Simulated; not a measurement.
# Co4Hf6Ga6, RPBE: a self-consistent calculation at fixed positions

Program: an electronic-structure code (development build), plane waves with its own PAW datasets. The cell is a known structure type with other elements put in, then strained and with its atoms displaced. It was generated, and needn't be a real material.

## Input

Lengths are in Å, energies in eV and positions fractional. Keys for the starting density, mixing and convergence are left out.

```yaml
crystal:
  lattice:
    - [4.095528, 6.79638, -0.081054]
    - [-3.884223, 6.674382, -0.123323]
    - [0.029222, -0.081575, 5.364948]
  atoms:
    - { symbol: Co, position: [0.336129, 0.322355, 0.005077] }
    - { symbol: Co, position: [0.711523, 0.648593, 0.530186] }
    - { symbol: Co, position: [0.657487, 0.654764, 0.997637] }
    - { symbol: Co, position: [0.33356, 0.351034, 0.485674] }
    - { symbol: Hf, position: [0.226788, 0.771263, 0.233709] }
    - { symbol: Hf, position: [0.26354, 0.989567, 0.706273] }
    - { symbol: Hf, position: [0.979573, 0.211012, 0.31152] }
    - { symbol: Hf, position: [0.740775, 0.216248, 0.720046] }
    - { symbol: Hf, position: [0.749053, 0.014164, 0.267377] }
    - { symbol: Hf, position: [0.013308, 0.742644, 0.758621] }
    - { symbol: Ga, position: [0.653322, 0.397879, 0.246314] }
    - { symbol: Ga, position: [0.604334, 0.999914, 0.7501] }
    - { symbol: Ga, position: [0.959649, 0.638462, 0.250565] }
    - { symbol: Ga, position: [0.383448, 0.623907, 0.757267] }
    - { symbol: Ga, position: [0.346649, 0.00049, 0.290601] }
    - { symbol: Ga, position: [0.970015, 0.386095, 0.770846] }
kpoints:
  mp_grid: { grid: [3, 3, 4], shift: [0.0, 0.0, 0.0] }
magnetization:
  spin_polarized: false
scf:
  occupations: { method: fermi_dirac }
  lower_state_search: "off"
hamiltonian:
  pseudopotentials: { kind: paw }
  xc: rpbe
basis:
  ecutwfc: 420
```

## Result

- Free energy: -137656.3886 eV per cell, -8603.5243 eV per atom (its zero depends on the PAW datasets)
- Energy extrapolated to zero smearing: -137656.1251 eV per cell
- Valence electrons: 302
- k-points at the start of the run: 19
- Spin: not polarised

Electrons near each atom are the smooth valence density's integral over a sphere (radii in Å: Co 1.39, Hf 1.40, Ga 1.40). The spheres may overlap, only waves up to 11 Å⁻¹ are summed, and the values aren't ionic charges.

| Atom | Electrons |
|---|---|
| Co 1 | 16.21 |
| Co 2 | 16.55 |
| Co 3 | 16.46 |
| Co 4 | 16.25 |
| Hf 5 | 24.05 |
| Hf 6 | 24.10 |
| Hf 7 | 24.28 |
| Hf 8 | 24.10 |
| Hf 9 | 24.04 |
| Hf 10 | 23.88 |
| Ga 11 | 12.47 |
| Ga 12 | 12.36 |
| Ga 13 | 12.28 |
| Ga 14 | 12.30 |
| Ga 15 | 12.51 |
| Ga 16 | 12.21 |

Long-wave Fourier components of the smooth valence density, as its integral over the cell times exp(-iG·r), in electrons:

| h k l | d, Å | Re | Im |
|---|---|---|---|
| 1 0 0 | 6.958 | 9.69 | 7.25 |
| 0 1 0 | 6.770 | 14.3 | 1.76 |
| 1 1 0 | 6.731 | 16.1 | -0.22 |
| 0 0 1 | 5.363 | -18.1 | 2.12 |
| 1 0 -1 | 4.260 | -9.35 | 5.46 |
| 1 1 -1 | 4.258 | 1.06 | 18.7 |
| 0 1 -1 | 4.256 | -7.42 | 18.3 |
| 1 0 1 | 4.236 | -6.91 | -11.6 |
| 0 1 1 | 4.153 | -16.8 | 7.60 |
| 1 1 1 | 4.133 | -4.37 | -2.00 |
| 1 -1 0 | 3.988 | -16.5 | -14.0 |
| 2 1 0 | 3.964 | -2.79 | -1.88 |
| 1 2 0 | 3.860 | 5.01 | -7.12 |
| 2 0 0 | 3.479 | -53.9 | 10.7 |

This state isn't known to be the ground state.
